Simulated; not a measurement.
# Cu2Si2Ho2, PBE: a self-consistent calculation at fixed positions

Program: an electronic-structure code (development build), plane waves with its own PAW datasets. The cell matches entry 1542218 of the Crystallography Open Database, at 0.996 times its volume per atom.

## Input

Lengths are in Å, energies in eV and positions fractional. Keys for the starting density, mixing and convergence are left out.

```yaml
crystal:
  lattice:
    - [4.1317, 0.0, 0.0]
    - [-2.06585, 3.57816, 0.0]
    - [0.0, 0.0, 7.345577]
  atoms:
    - { symbol: Cu, position: [0.3333, 0.6667, 0.25] }
    - { symbol: Cu, position: [0.6666, 0.3333, 0.75] }
    - { symbol: Si, position: [0.3333, 0.6667, 0.75] }
    - { symbol: Si, position: [0.6666, 0.3333, 0.25] }
    - { symbol: Ho, position: [0.0, 0.0, 0.0] }
    - { symbol: Ho, position: [0.0, 0.0, 0.5] }
kpoints:
  mp_grid: { grid: [5, 5, 3], shift: [0.0, 0.0, 0.5] }
magnetization:
  spin_polarized: false
scf:
  occupations: { method: fermi_dirac }
  lower_state_search: "off"
hamiltonian:
  pseudopotentials: { kind: paw }
  xc: pbe
basis:
  ecutwfc: 420
```

## Result

- Free energy: -37159.3105 eV per cell, -6193.2184 eV per atom (its zero depends on the PAW datasets)
- Energy extrapolated to zero smearing: -37158.6314 eV per cell
- Valence electrons: 88
- k-points at the start of the run: 18
- Spin: not polarised

Electrons near each atom are the smooth valence density's integral over a sphere (radii in Å: Cu 1.40, Si 1.40, Ho 1.40). The spheres may overlap, only waves up to 11 Å⁻¹ are summed, and the values aren't ionic charges.

| Atom | Electrons |
|---|---|
| Cu 1 | 18.81 |
| Cu 2 | 18.81 |
| Si 3 | 3.48 |
| Si 4 | 3.48 |
| Ho 5 | 19.00 |
| Ho 6 | 19.00 |

Long-wave Fourier components of the smooth valence density, as its integral over the cell times exp(-iG·r), in electrons:

| h k l | d, Å | Re | Im |
|---|---|---|---|
| 0 0 2 | 3.673 | -4.37 | 0.00 |
| 0 1 0 | 3.578 | 12.9 | 0.00 |
| 1 0 0 | 3.578 | 12.9 | -0.01 |
| 1 -1 0 | 3.578 | 12.9 | -0.01 |
| 0 1 1 | 3.217 | 23.7 | 0.00 |
| 0 1 -1 | 3.217 | -23.7 | 0.00 |
| 1 0 1 | 3.217 | -23.7 | -0.01 |
| 1 0 -1 | 3.217 | 23.7 | 0.01 |
| 1 -1 1 | 3.217 | 23.7 | 0.01 |
| 1 -1 -1 | 3.217 | -23.7 | -0.01 |
| 0 1 2 | 2.563 | 38.1 | 0.00 |
| 0 1 -2 | 2.563 | 38.1 | 0.00 |
| 1 0 2 | 2.563 | 38.1 | 0.00 |
| 1 0 -2 | 2.563 | 38.1 | 0.00 |

This state isn't known to be the ground state.
